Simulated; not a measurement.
# Co2RbO6Na7, r2SCAN: a self-consistent calculation at fixed positions

Program: an electronic-structure code (development build), plane waves with its own PAW datasets. The cell is strained, with displaced atoms. It was generated, and needn't be a real material.

## Input

Lengths are in Å, energies in eV and positions fractional. Keys for the starting density, mixing and convergence are left out.

```yaml
crystal:
  lattice:
    - [3.8e-05, 4.486132, 0.022095]
    - [5.362987, -2.243019, 0.158097]
    - [-0.141874, -0.054117, -10.707497]
  atoms:
    - { symbol: Co, position: [0.582242, 0.180978, 0.754626] }
    - { symbol: Co, position: [0.426086, 0.837094, 0.242036] }
    - { symbol: Rb, position: [0.003084, 0.001488, 0.998653] }
    - { symbol: O, position: [0.658299, 0.346117, 0.604153] }
    - { symbol: O, position: [0.329696, 0.648994, 0.397] }
    - { symbol: O, position: [0.317174, 0.621445, 0.10162] }
    - { symbol: O, position: [0.681903, 0.377529, 0.900444] }
    - { symbol: Na, position: [0.269917, 0.543783, 0.896255] }
    - { symbol: Na, position: [0.737744, 0.441734, 0.101779] }
    - { symbol: Na, position: [0.491982, 0.000908, 0.498906] }
    - { symbol: Na, position: [0.85728, 0.707002, 0.725208] }
    - { symbol: Na, position: [0.151613, 0.299553, 0.274239] }
    - { symbol: O, position: [0.442434, 0.833718, 0.731948] }
    - { symbol: O, position: [0.587747, 0.168294, 0.268112] }
    - { symbol: Na, position: [0.245695, 0.452585, 0.59554] }
    - { symbol: Na, position: [0.770267, 0.542816, 0.404303] }
kpoints:
  mp_grid: { grid: [4, 4, 2], shift: [0.5, 0.5, 0.5] }
magnetization:
  spin_polarized: false
scf:
  occupations: { method: gaussian, width: 0.1237 }
  lower_state_search: "off"
hamiltonian:
  pseudopotentials: { kind: paw }
  xc: r2scan
basis:
  ecutwfc: 500
```

## Result

- Free energy: -27375.3024 eV per cell, -1710.9564 eV per atom (its zero depends on the PAW datasets)
- Energy extrapolated to zero smearing: -27375.2251 eV per cell
- Valence electrons: 142
- k-points at the start of the run: 16
- Spin: not polarised

Electrons near each atom are the smooth valence density's integral over a sphere (radii in Å: Co 1.39, Rb 1.40, O 0.95, Na 1.40). The spheres may overlap, only waves up to 11 Å⁻¹ are summed, and the values aren't ionic charges.

| Atom | Electrons |
|---|---|
| Co 1 | 17.20 |
| Co 2 | 17.21 |
| Rb 3 | 7.47 |
| O 4 | 5.67 |
| O 5 | 5.64 |
| O 6 | 5.62 |
| O 7 | 5.63 |
| Na 8 | 8.43 |
| Na 9 | 8.45 |
| Na 10 | 8.53 |
| Na 11 | 8.43 |
| Na 12 | 8.43 |
| O 13 | 5.62 |
| O 14 | 5.66 |
| Na 15 | 8.45 |
| Na 16 | 8.42 |

Long-wave Fourier components of the smooth valence density, as its integral over the cell times exp(-iG·r), in electrons:

| h k l | d, Å | Re | Im |
|---|---|---|---|
| 0 0 1 | 10.697 | -3.41 | 0.07 |
| 0 1 0 | 5.360 | -15.2 | -1.86 |
| 0 0 2 | 5.349 | -25.5 | -0.46 |
| 0 1 -1 | 4.881 | -13.2 | 0.95 |
| 0 1 1 | 4.709 | 9.95 | -1.31 |
| 1 -1 0 | 4.139 | -33.4 | -0.49 |
| 1 0 0 | 4.138 | -37.7 | 0.55 |
| 1 0 -1 | 3.894 | 24.4 | 0.94 |
| 0 1 -2 | 3.874 | -13.1 | 0.95 |
| 1 -1 1 | 3.870 | 23.3 | 2.93 |
| 1 -1 -1 | 3.849 | -9.10 | -1.50 |
| 1 0 1 | 3.825 | -3.83 | -0.13 |
| 0 1 2 | 3.704 | -15.6 | -0.35 |
| 0 0 3 | 3.566 | 3.34 | -0.19 |

This state isn't known to be the ground state.
